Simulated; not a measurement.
# CrSe, PBE +U: a self-consistent calculation at fixed positions

Program: an electronic-structure code (development build), plane waves with its own PAW datasets. The cell is a known structure type with other elements put in, at an estimated volume. It was generated, and needn't be a real material.

## Input

Lengths are in Å, energies in eV and positions fractional. Keys for the starting density, mixing and convergence are left out.

```yaml
crystal:
  lattice:
    - [0.0, 2.97929809, 2.97929809]
    - [2.97929809, 0.0, 2.97929809]
    - [2.97929809, 2.97929809, 0.0]
  atoms:
    - { symbol: Cr, position: [0.0, 0.0, 0.0], spin: 4.0 }
    - { symbol: Se, position: [0.25, 0.25, 0.25] }
kpoints:
  mp_grid: { grid: [5, 5, 5], shift: [0.0, 0.0, 0.0] }
magnetization:
  spin_polarized: true
scf:
  occupations: { method: fermi_dirac, width: 0.0127 }
hamiltonian:
  pseudopotentials: { kind: paw }
  xc: pbe
  hubbard:
    projectors: all-electron-ortho-atomic
    sites: [{ species: Cr, l: d, u_eff: 6.46 }]
basis:
  ecutwfc: 420
```

## Result

- Free energy: -8844.9417 eV per cell, -4422.4708 eV per atom (its zero depends on the PAW datasets)
- Energy extrapolated to zero smearing: -8844.9408 eV per cell
- Valence electrons: 30
- k-points at the start of the run: 10
- Spin: collinear
- Total spin moment of the cell: about 4.0 μB

Electrons near each atom are the smooth valence density's integral over a sphere (radii in Å: Cr 1.40, Se 1.40). The spheres may overlap, only waves up to 11 Å⁻¹ are summed, and the values aren't ionic charges. The spin moments are the program's own, from other spheres that don't overlap.

| Atom | Electrons | Spin moment, μB |
|---|---|---|
| Cr 1 | 13.05 | 3.90 |
| Se 2 | 15.11 | -0.41 |

Eigenvalues of the Hubbard occupation matrices (spin up; spin down):

- Cr 1 3d: 0.90 0.90 0.90 0.98 0.98; 0.02 0.02 0.04 0.04 0.04

Long-wave Fourier components of the smooth valence density, as the integral over the cell of the density times exp(-iG·r), in electrons:

| h k l | d, Å | Re | Im |
|---|---|---|---|
| 0 0 1 | 3.440 | 10.2 | -11.8 |
| 0 1 0 | 3.440 | 10.2 | -11.8 |
| 1 0 0 | 3.440 | 10.2 | -11.8 |
| 1 1 1 | 3.440 | 10.2 | 11.8 |
| 0 1 1 | 2.979 | -1.44 | 0.00 |
| 1 0 1 | 2.979 | -1.44 | 0.00 |
| 1 1 0 | 2.979 | -1.44 | 0.00 |
| 0 1 -1 | 2.107 | 15.3 | 0.00 |
| 1 0 -1 | 2.107 | 15.3 | 0.00 |
| 1 1 2 | 2.107 | 15.3 | 0.00 |
| 1 2 1 | 2.107 | 15.3 | 0.00 |
| 1 -1 0 | 2.107 | 15.3 | 0.00 |
| 2 1 1 | 2.107 | 15.3 | 0.00 |
| 0 1 2 | 1.797 | 5.95 | 6.90 |

This state isn't known to be the ground state.
